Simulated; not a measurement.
# F6CaPb, r2SCAN: a self-consistent calculation at fixed positions

Program: an electronic-structure code (development build), plane waves with its own PAW datasets. The cell is strained, with displaced atoms. It was generated, and needn't be a real material.

## Input

Lengths are in Å, energies in eV and positions fractional. Keys for the starting density, mixing and convergence are left out.

```yaml
crystal:
  lattice:
    - [-0.247715, 4.251457, 4.457572]
    - [4.245817, -0.104086, 4.313943]
    - [4.279744, 4.141755, -0.138013]
  atoms:
    - { symbol: F, position: [0.709198, 0.237811, 0.280963] }
    - { symbol: F, position: [0.231506, 0.711461, 0.253222] }
    - { symbol: F, position: [0.23433, 0.787693, 0.748017] }
    - { symbol: F, position: [0.726291, 0.244655, 0.750541] }
    - { symbol: F, position: [0.256313, 0.206486, 0.754365] }
    - { symbol: F, position: [0.756755, 0.757766, 0.260735] }
    - { symbol: Ca, position: [0.522387, 0.503992, 0.455984] }
    - { symbol: Pb, position: [0.993775, 0.988565, 0.976981] }
kpoints:
  mp_grid: { grid: [4, 4, 4], shift: [0.0, 0.5, 0.0] }
magnetization:
  spin_polarized: false
scf:
  occupations: { method: fermi_dirac }
  lower_state_search: "off"
hamiltonian:
  pseudopotentials: { kind: paw }
  xc: r2scan
basis:
  ecutwfc: 500
```

## Result

- Free energy: -18605.3103 eV per cell, -2325.6638 eV per atom (its zero depends on the PAW datasets)
- Energy extrapolated to zero smearing: -18605.3103 eV per cell
- Valence electrons: 66
- k-points at the start of the run: 32
- Spin: not polarised

Electrons near each atom are the smooth valence density's integral over a sphere (radii in Å: F 0.96, Ca 1.40, Pb 1.40). The spheres may overlap, only waves up to 11 Å⁻¹ are summed, and the values aren't ionic charges.

| Atom | Electrons |
|---|---|
| F 1 | 6.72 |
| F 2 | 6.72 |
| F 3 | 6.77 |
| F 4 | 6.73 |
| F 5 | 6.67 |
| F 6 | 6.72 |
| Ca 7 | 8.82 |
| Pb 8 | 12.03 |

Long-wave Fourier components of the smooth valence density, as its integral over the cell times exp(-iG·r), in electrons:

| h k l | d, Å | Re | Im |
|---|---|---|---|
| 1 0 0 | 5.225 | 1.69 | 1.28 |
| 0 0 1 | 5.048 | 1.24 | -0.52 |
| 0 1 0 | 5.010 | 5.56 | 0.75 |
| 1 1 1 | 4.847 | 7.60 | 1.97 |
| 1 1 0 | 4.448 | 28.8 | 3.63 |
| 0 1 1 | 4.376 | 28.8 | 8.42 |
| 1 0 1 | 4.245 | 28.8 | 1.11 |
| 1 0 -1 | 3.224 | 2.20 | -4.72 |
| 1 -1 0 | 3.125 | 2.27 | -5.43 |
| 0 1 -1 | 3.072 | 1.87 | -5.60 |
| 2 1 1 | 3.069 | 2.37 | -0.07 |
| 1 2 1 | 3.025 | 1.83 | 6.44 |
| 1 1 2 | 2.974 | 1.09 | 3.00 |
| 2 1 0 | 2.727 | -2.47 | 1.98 |

This state isn't known to be the ground state.
